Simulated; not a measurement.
# Cs4H4, PBE: a self-consistent calculation at fixed positions

Program: an electronic-structure code (development build), plane waves with its own PAW datasets. The cell is strained, with displaced atoms. It was generated, and needn't be a real material.

## Input

Lengths are in Å, energies in eV and positions fractional. Keys for the starting density, mixing and convergence are left out.

```yaml
crystal:
  lattice:
    - [-3.25646, 3.051438, 6.057737]
    - [3.338922, -3.424412, 6.285455]
    - [2.989289, 2.929523, -0.072628]
  atoms:
    - { symbol: Cs, position: [0.996132, 0.005958, 0.979313] }
    - { symbol: Cs, position: [0.004094, 0.497685, 0.513698] }
    - { symbol: Cs, position: [0.498016, 0.005772, 0.5047] }
    - { symbol: Cs, position: [0.501472, 0.494745, 0.996389] }
    - { symbol: H, position: [0.254337, 0.252352, 0.997902] }
    - { symbol: H, position: [0.248629, 0.752074, 0.495746] }
    - { symbol: H, position: [0.745367, 0.248768, 0.496978] }
    - { symbol: H, position: [0.75862, 0.753582, 0.010521] }
kpoints:
  mp_grid: { grid: [3, 3, 4], shift: [0.5, 0.5, 0.0] }
magnetization:
  spin_polarized: false
scf:
  occupations: { method: cold, width: 0.063 }
  lower_state_search: "off"
hamiltonian:
  pseudopotentials: { kind: paw }
  xc: pbe
basis:
  ecutwfc: 420
```

## Result

- Free energy: -22747.6508 eV per cell, -2843.4564 eV per atom (its zero depends on the PAW datasets)
- Energy extrapolated to zero smearing: -22747.6508 eV per cell
- Valence electrons: 40
- k-points at the start of the run: 19
- Spin: not polarised

Electrons near each atom are the smooth valence density's integral over a sphere (radii in Å: Cs 1.40, H 0.66). The spheres may overlap, only waves up to 11 Å⁻¹ are summed, and the values aren't ionic charges.

| Atom | Electrons |
|---|---|
| Cs 1 | 6.69 |
| Cs 2 | 6.69 |
| Cs 3 | 6.69 |
| Cs 4 | 6.69 |
| H 5 | 0.61 |
| H 6 | 0.60 |
| H 7 | 0.61 |
| H 8 | 0.60 |

Long-wave Fourier components of the smooth valence density, as its integral over the cell times exp(-iG·r), in electrons:

| h k l | d, Å | Re | Im |
|---|---|---|---|
| 0 1 0 | 7.578 | 0.03 | -0.87 |
| 1 0 0 | 7.214 | 0.00 | -0.03 |
| 1 1 0 | 6.163 | 0.00 | 0.47 |
| 1 -1 0 | 4.616 | 0.00 | -0.03 |
| 0 0 1 | 4.183 | -0.02 | 1.21 |
| 1 2 0 | 3.827 | 0.03 | -0.19 |
| 0 2 0 | 3.789 | 13.3 | -0.14 |
| 2 1 0 | 3.684 | -0.12 | 0.10 |
| 1 0 -1 | 3.677 | -0.04 | -0.39 |
| 0 1 -1 | 3.669 | -0.18 | -0.29 |
| 0 1 1 | 3.655 | 0.06 | 0.13 |
| 2 0 0 | 3.607 | 12.4 | 0.10 |
| 1 0 1 | 3.563 | 0.09 | 0.93 |
| 1 1 -1 | 3.518 | 11.9 | -0.17 |

This state isn't known to be the ground state.
